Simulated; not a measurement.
# Co4Sr4O8, PBE: a self-consistent calculation at fixed positions

Program: an electronic-structure code (development build), plane waves with its own PAW datasets. The cell is a known structure type with other elements put in, then strained and with its atoms displaced. It was generated, and needn't be a real material.

## Input

Lengths are in Å, energies in eV and positions fractional. Keys for the starting density, mixing and convergence are left out.

```yaml
crystal:
  lattice:
    - [5.904363, -0.058724, 0.065954]
    - [-0.073881, 7.730054, -0.148339]
    - [0.062523, -0.111774, 5.991958]
  atoms:
    - { symbol: Co, position: [0.044028, 0.13992, 0.006037] }
    - { symbol: Co, position: [0.952962, 0.863142, 0.485204] }
    - { symbol: Co, position: [0.435074, 0.640056, 0.5386] }
    - { symbol: Co, position: [0.55019, 0.364611, 0.017847] }
    - { symbol: Sr, position: [0.397553, 0.167286, 0.497166] }
    - { symbol: Sr, position: [0.579818, 0.840291, 0.993943] }
    - { symbol: Sr, position: [0.099537, 0.66124, 0.998487] }
    - { symbol: Sr, position: [0.936544, 0.361283, 0.511389] }
    - { symbol: O, position: [0.039176, 0.068232, 0.333001] }
    - { symbol: O, position: [0.967535, 0.907826, 0.827555] }
    - { symbol: O, position: [0.455923, 0.60138, 0.842549] }
    - { symbol: O, position: [0.539383, 0.435184, 0.340018] }
    - { symbol: O, position: [0.351673, 0.151392, 0.909882] }
    - { symbol: O, position: [0.616808, 0.879462, 0.428937] }
    - { symbol: O, position: [0.130886, 0.668009, 0.409547] }
    - { symbol: O, position: [0.887239, 0.360303, 0.920061] }
kpoints:
  mp_grid: { grid: [3, 3, 3], shift: [0.5, 0.5, 0.5] }
magnetization:
  spin_polarized: false
scf:
  occupations: { method: fermi_dirac, width: 0.0104 }
  lower_state_search: "off"
hamiltonian:
  pseudopotentials: { kind: paw }
  xc: pbe
basis:
  ecutwfc: 420
```

## Result

- Free energy: -39220.6103 eV per cell, -2451.2881 eV per atom (its zero depends on the PAW datasets)
- Energy extrapolated to zero smearing: -39220.6064 eV per cell
- Valence electrons: 156
- k-points at the start of the run: 14
- Spin: not polarised

Electrons near each atom are the smooth valence density's integral over a sphere (radii in Å: Co 1.39, Sr 1.40, O 0.95). The spheres may overlap, only waves up to 11 Å⁻¹ are summed, and the values aren't ionic charges.

| Atom | Electrons |
|---|---|
| Co 1 | 16.66 |
| Co 2 | 16.87 |
| Co 3 | 16.75 |
| Co 4 | 16.43 |
| Sr 5 | 8.11 |
| Sr 6 | 8.20 |
| Sr 7 | 8.18 |
| Sr 8 | 8.05 |
| O 9 | 5.60 |
| O 10 | 5.58 |
| O 11 | 5.69 |
| O 12 | 5.58 |
| O 13 | 5.57 |
| O 14 | 5.52 |
| O 15 | 5.60 |
| O 16 | 5.56 |

Long-wave Fourier components of the smooth valence density, as its integral over the cell times exp(-iG·r), in electrons:

| h k l | d, Å | Re | Im |
|---|---|---|---|
| 0 1 0 | 7.725 | -0.07 | 2.42 |
| 0 0 1 | 5.988 | 0.26 | 1.09 |
| 1 0 0 | 5.903 | 1.80 | -5.12 |
| 0 1 -1 | 4.821 | 2.57 | -28.5 |
| 1 -1 0 | 4.734 | 31.2 | 1.58 |
| 0 1 1 | 4.649 | -5.49 | -33.7 |
| 1 1 0 | 4.648 | 33.2 | -0.31 |
| 1 0 1 | 4.248 | 1.59 | -1.11 |
| 1 0 -1 | 4.160 | -2.65 | 4.59 |
| 0 2 0 | 3.862 | -12.7 | 1.62 |
| 1 -1 1 | 3.788 | -4.53 | -9.18 |
| 1 1 -1 | 3.682 | -3.70 | -11.1 |
| 1 1 1 | 3.661 | 5.62 | -13.2 |
| 1 -1 -1 | 3.643 | 5.99 | -6.52 |

This state isn't known to be the ground state.
